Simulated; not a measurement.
# Cu2I2, PBE with spin-orbit coupling: a self-consistent calculation at fixed positions

Program: an electronic-structure code (development build), plane waves with its own PAW datasets. The cell is strained, with displaced atoms. It was generated, and needn't be a real material.

## Input

Lengths are in Å, energies in eV and positions fractional. Keys for the starting density, mixing and convergence are left out.

```yaml
crystal:
  lattice:
    - [-2.99005, -0.062675, 2.991568]
    - [3.07355, -0.033585, 3.075068]
    - [0.029089, 6.030851, -0.09626]
  atoms:
    - { symbol: Cu, position: [0.000697, 0.517363, 0.238987], spin: 1, spin_axis: [0.00482, 0.99986, -0.01596] }
    - { symbol: Cu, position: [0.496114, 0.997857, 0.758377], spin: 1, spin_axis: [0.00482, 0.99986, -0.01596] }
    - { symbol: I, position: [0.999982, 0.013266, 0.986957] }
    - { symbol: I, position: [0.498015, 0.500146, 0.501838] }
kpoints:
  mp_grid: { grid: [4, 4, 3], shift: [0.5, 0.5, 0.0] }
magnetization:
  noncollinear: true
  spin_orbit: true
scf:
  occupations: { method: fermi_dirac }
hamiltonian:
  pseudopotentials: { kind: paw_fr }
  xc: pbe
basis:
  ecutwfc: 420
```

## Result

- Free energy: -28283.4899 eV per cell, -7070.8725 eV per atom (its zero depends on the PAW datasets)
- Energy extrapolated to zero smearing: -28283.4899 eV per cell
- Valence electrons: 72
- k-points at the start of the run: 48
- Spin: spinor wavefunctions, with every site's spin moment under 0.01 μB

Electrons near each atom are the smooth valence density's integral over a sphere (radii in Å: Cu 1.40, I 1.40). The spheres may overlap, only waves up to 11 Å⁻¹ are summed, and the values aren't ionic charges.

| Atom | Electrons |
|---|---|
| Cu 1 | 18.41 |
| Cu 2 | 18.53 |
| I 3 | 15.22 |
| I 4 | 15.18 |

Long-wave Fourier components of the smooth valence density, as its integral over the cell times exp(-iG·r), in electrons:

| h k l | d, Å | Re | Im |
|---|---|---|---|
| 0 0 1 | 6.028 | 2.08 | 1.38 |
| 0 1 0 | 4.347 | 0.04 | 0.96 |
| 1 0 0 | 4.228 | 0.00 | -0.63 |
| 0 1 -1 | 3.553 | 21.1 | -32.7 |
| 1 0 -1 | 3.511 | 22.7 | 30.3 |
| 0 1 1 | 3.500 | 24.0 | 30.8 |
| 1 0 1 | 3.415 | 22.8 | -29.8 |
| 1 1 0 | 3.031 | -8.85 | 0.38 |
| 1 -1 0 | 3.031 | -8.88 | -0.69 |
| 0 0 2 | 3.014 | -8.87 | 0.96 |
| 1 1 -1 | 2.744 | -3.93 | -1.57 |
| 1 -1 -1 | 2.719 | -0.40 | -0.24 |
| 1 -1 1 | 2.697 | -3.10 | 1.30 |
| 1 1 1 | 2.674 | 0.40 | -0.02 |

This state isn't known to be the ground state.
